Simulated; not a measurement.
# Bi4Sm2V2, PBE: a self-consistent calculation at fixed positions

Program: an electronic-structure code (development build), plane waves with its own PAW datasets. The cell is a known structure type with other elements put in, then strained and with its atoms displaced. It was generated, and needn't be a real material.

## Input

Lengths are in Å, energies in eV and positions fractional. Keys for the starting density, mixing and convergence are left out.

```yaml
crystal:
  lattice:
    - [4.434643, 0.049028, 0.129591]
    - [0.049028, 4.707076, 0.049496]
    - [0.274651, 0.1049, 9.91484]
  atoms:
    - { symbol: Bi, position: [0.335293, 0.262732, 0.786339] }
    - { symbol: Bi, position: [0.688005, 0.752958, 0.180349] }
    - { symbol: Sm, position: [0.72235, 0.792391, 0.757778] }
    - { symbol: Sm, position: [0.230947, 0.311424, 0.267417] }
    - { symbol: Bi, position: [0.740685, 0.253703, 0.470842] }
    - { symbol: Bi, position: [0.146599, 0.75275, 0.521601] }
    - { symbol: V, position: [0.731076, 0.323108, 0.015022] }
    - { symbol: V, position: [0.255761, 0.816809, 0.99428] }
kpoints:
  mp_grid: { grid: [4, 4, 2], shift: [0.0, 0.0, 0.0] }
magnetization:
  spin_polarized: true
scf:
  occupations: { method: fermi_dirac }
hamiltonian:
  pseudopotentials: { kind: paw }
  xc: pbe
basis:
  ecutwfc: 420
```

## Result

- Free energy: -71899.4704 eV per cell, -8987.4338 eV per atom (its zero depends on the PAW datasets)
- Energy extrapolated to zero smearing: -71899.1694 eV per cell
- Valence electrons: 118
- k-points at the start of the run: 20
- Spin: collinear
- Total spin moment of the cell: about -0.2 μB

Electrons near each atom are the smooth valence density's integral over a sphere (radii in Å: Bi 1.40, Sm 1.40, V 1.40). The spheres may overlap, only waves up to 11 Å⁻¹ are summed, and the values aren't ionic charges. The spin moments are the program's own, from other spheres that don't overlap.

| Atom | Electrons | Spin moment, μB |
|---|---|---|
| Bi 1 | 13.02 | -0.03 |
| Bi 2 | 13.07 | 0.01 |
| Sm 3 | 13.92 | 5.51 |
| Sm 4 | 13.88 | -5.56 |
| Bi 5 | 12.98 | 0.00 |
| Bi 6 | 12.96 | -0.02 |
| V 7 | 11.89 | -2.20 |
| V 8 | 11.87 | 2.24 |

Long-wave Fourier components of the smooth valence density, as its integral over the cell times exp(-iG·r), in electrons:

| h k l | d, Å | Re | Im |
|---|---|---|---|
| 0 0 1 | 9.901 | 5.29 | -0.35 |
| 0 0 2 | 4.950 | 1.16 | -0.08 |
| 0 1 0 | 4.705 | -2.53 | 0.69 |
| 1 0 0 | 4.429 | -6.05 | 2.73 |
| 0 1 1 | 4.284 | -5.92 | 10.9 |
| 0 1 -1 | 4.217 | 6.28 | -3.01 |
| 1 0 1 | 4.131 | -10.7 | -2.10 |
| 1 0 -1 | 3.960 | -9.82 | 5.37 |
| 0 1 2 | 3.446 | 16.8 | 2.19 |
| 1 0 2 | 3.397 | 18.3 | 1.93 |
| 0 1 -2 | 3.377 | -14.0 | 2.32 |
| 0 0 3 | 3.300 | -10.2 | -7.63 |
| 1 1 0 | 3.259 | -1.77 | 3.78 |
| 1 0 -2 | 3.212 | 1.77 | 3.38 |

This state isn't known to be the ground state. An open f shell has many self-consistent states, and a run often ends in a higher one.
